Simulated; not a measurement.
# Cd2Sb4S6Cl4, a composed functional: a self-consistent calculation at fixed positions

Program: an electronic-structure code (development build), plane waves with its own PAW datasets. The cell is a known structure type with other elements put in, then strained and with its atoms displaced. It was generated, and needn't be a real material.

## Input

Lengths are in Å, energies in eV and positions fractional. Keys for the starting density, mixing and convergence are left out.

```yaml
crystal:
  lattice:
    - [0.005006, 3.839093, -0.028831]
    - [10.038841, -1.906491, 0.162689]
    - [-4.5557, 1.989909, -10.352741]
  atoms:
    - { symbol: Cd, position: [0.443104, 0.150656, 0.438295] }
    - { symbol: Cd, position: [0.633281, 0.847515, 0.537829] }
    - { symbol: Sb, position: [0.019691, 0.306898, 0.224368] }
    - { symbol: Sb, position: [0.964644, 0.704677, 0.794611] }
    - { symbol: Sb, position: [0.713207, 0.314025, 0.887845] }
    - { symbol: Sb, position: [0.260974, 0.685553, 0.092142] }
    - { symbol: S, position: [0.322959, 0.497899, 0.850289] }
    - { symbol: S, position: [0.711324, 0.503887, 0.13956] }
    - { symbol: S, position: [0.095621, 0.172963, 0.983413] }
    - { symbol: S, position: [0.885321, 0.82179, 0.032524] }
    - { symbol: S, position: [0.486028, 0.146181, 0.216582] }
    - { symbol: S, position: [0.53014, 0.876644, 0.782905] }
    - { symbol: Cl, position: [0.255191, 0.080994, 0.658878] }
    - { symbol: Cl, position: [0.768351, 0.939156, 0.341231] }
    - { symbol: Cl, position: [0.894557, 0.324107, 0.539764] }
    - { symbol: Cl, position: [0.059802, 0.653382, 0.448267] }
kpoints:
  mp_grid: { grid: [5, 2, 2], shift: [0.5, 0.5, 0.5] }
magnetization:
  spin_polarized: false
scf:
  occupations: { method: methfessel_paxton, width: 0.0101 }
  lower_state_search: "off"
hamiltonian:
  pseudopotentials: { kind: paw }
  xc: { exchange: rpbe, correlation: lyp }
basis:
  ecutwfc: 420
```

## Result

- Free energy: -52261.3721 eV per cell, -3266.3358 eV per atom (its zero depends on the PAW datasets)
- Energy extrapolated to zero smearing: -52261.3721 eV per cell
- Valence electrons: 164
- k-points at the start of the run: 10
- Spin: not polarised

Electrons near each atom are the smooth valence density's integral over a sphere (radii in Å: Cd 1.40, Sb 1.40, S 1.32, Cl 1.28). The spheres may overlap, only waves up to 11 Å⁻¹ are summed, and the values aren't ionic charges.

| Atom | Electrons |
|---|---|
| Cd 1 | 18.81 |
| Cd 2 | 18.55 |
| Sb 3 | 13.05 |
| Sb 4 | 12.97 |
| Sb 5 | 12.80 |
| Sb 6 | 12.95 |
| S 7 | 5.29 |
| S 8 | 5.26 |
| S 9 | 5.26 |
| S 10 | 5.40 |
| S 11 | 5.45 |
| S 12 | 5.26 |
| Cl 13 | 6.21 |
| Cl 14 | 6.27 |
| Cl 15 | 6.30 |
| Cl 16 | 6.22 |

Long-wave Fourier components of the smooth valence density, as its integral over the cell times exp(-iG·r), in electrons:

| h k l | d, Å | Re | Im |
|---|---|---|---|
| 0 0 1 | 10.269 | -7.21 | -2.48 |
| 0 1 0 | 9.128 | 8.58 | -1.20 |
| 0 1 -1 | 8.913 | -13.3 | 3.32 |
| 0 1 1 | 5.737 | -45.6 | 1.62 |
| 0 1 -2 | 5.578 | -6.08 | 4.60 |
| 0 0 2 | 5.135 | 15.4 | 7.15 |
| 0 2 -1 | 5.019 | 4.23 | -0.71 |
| 0 2 0 | 4.564 | -40.7 | -0.59 |
| 0 2 -2 | 4.456 | -13.4 | 0.21 |
| 0 1 2 | 3.843 | 27.4 | 6.27 |
| 0 1 -3 | 3.762 | -12.5 | -1.47 |
| 1 -1 1 | 3.756 | 9.52 | 1.68 |
| 1 0 0 | 3.749 | -2.96 | 8.77 |
| 1 0 1 | 3.656 | 10.8 | -7.27 |

This state isn't known to be the ground state.
